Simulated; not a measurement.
# Eu2S6Ta2, a composed functional: a self-consistent calculation at fixed positions

Program: an electronic-structure code (development build), plane waves with its own PAW datasets. The cell is a known structure type with other elements put in, at an estimated volume. It was generated, and needn't be a real material.

## Input

Lengths are in Å, energies in eV and positions fractional. Keys for the starting density, mixing and convergence are left out.

```yaml
crystal:
  lattice:
    - [6.857323, 0.0, 0.0]
    - [-3.428662, 5.938616, 0.0]
    - [0.0, 0.0, 5.753501]
  atoms:
    - { symbol: Eu, position: [0.3333, 0.6667, 0.75] }
    - { symbol: Eu, position: [0.6666, 0.3333, 0.25] }
    - { symbol: S, position: [0.1686, 0.3372, 0.25] }
    - { symbol: S, position: [0.8314, 0.1686, 0.75] }
    - { symbol: S, position: [0.6628, 0.8314, 0.25] }
    - { symbol: S, position: [0.8314, 0.6628, 0.75] }
    - { symbol: S, position: [0.1686, 0.8314, 0.25] }
    - { symbol: S, position: [0.3372, 0.1686, 0.75] }
    - { symbol: Ta, position: [0.0, 0.0, 0.0] }
    - { symbol: Ta, position: [0.0, 0.0, 0.5] }
kpoints:
  mp_grid: { grid: [3, 3, 3], shift: [0.0, 0.0, 0.0] }
magnetization:
  spin_polarized: false
scf:
  occupations: { method: gaussian, width: 0.0513 }
  lower_state_search: "off"
hamiltonian:
  pseudopotentials: { kind: paw }
  xc: { exchange: { rpbe: 0.71, slater: 0.29 }, correlation: pbe }
basis:
  ecutwfc: 420
```

## Result

- Free energy: -42416.9071 eV per cell, -4241.6907 eV per atom (its zero depends on the PAW datasets)
- Energy extrapolated to zero smearing: -42416.8361 eV per cell
- Valence electrons: 96
- k-points at the start of the run: 8
- Spin: not polarised

Electrons near each atom are the smooth valence density's integral over a sphere (radii in Å: Eu 1.40, S 1.32, Ta 1.40). The spheres may overlap, only waves up to 11 Å⁻¹ are summed, and the values aren't ionic charges.

| Atom | Electrons |
|---|---|
| Eu 1 | 14.58 |
| Eu 2 | 14.58 |
| S 3 | 5.41 |
| S 4 | 5.41 |
| S 5 | 5.41 |
| S 6 | 5.41 |
| S 7 | 5.41 |
| S 8 | 5.41 |
| Ta 9 | 11.38 |
| Ta 10 | 11.38 |

Long-wave Fourier components of the smooth valence density, as its integral over the cell times exp(-iG·r), in electrons:

| h k l | d, Å | Re | Im |
|---|---|---|---|
| 0 1 0 | 5.939 | 11.7 | 0.00 |
| 1 0 0 | 5.939 | 11.7 | 0.00 |
| 1 -1 0 | 5.939 | 11.7 | 0.00 |
| 0 1 1 | 4.132 | -13.8 | 0.00 |
| 0 1 -1 | 4.132 | 13.8 | 0.00 |
| 1 0 1 | 4.132 | 13.8 | 0.01 |
| 1 0 -1 | 4.132 | -13.8 | -0.01 |
| 1 -1 1 | 4.132 | -13.8 | -0.01 |
| 1 -1 -1 | 4.132 | 13.8 | 0.01 |
| 1 1 0 | 3.429 | 29.9 | 0.01 |
| 1 -2 0 | 3.429 | 29.9 | 0.01 |
| 2 -1 0 | 3.429 | 29.9 | 0.01 |
| 0 2 0 | 2.969 | -4.37 | 0.00 |
| 2 0 0 | 2.969 | -4.36 | -0.01 |

A later search on this cell and these settings reached a state 4.6 meV per atom lower, so the state above isn't the ground state.
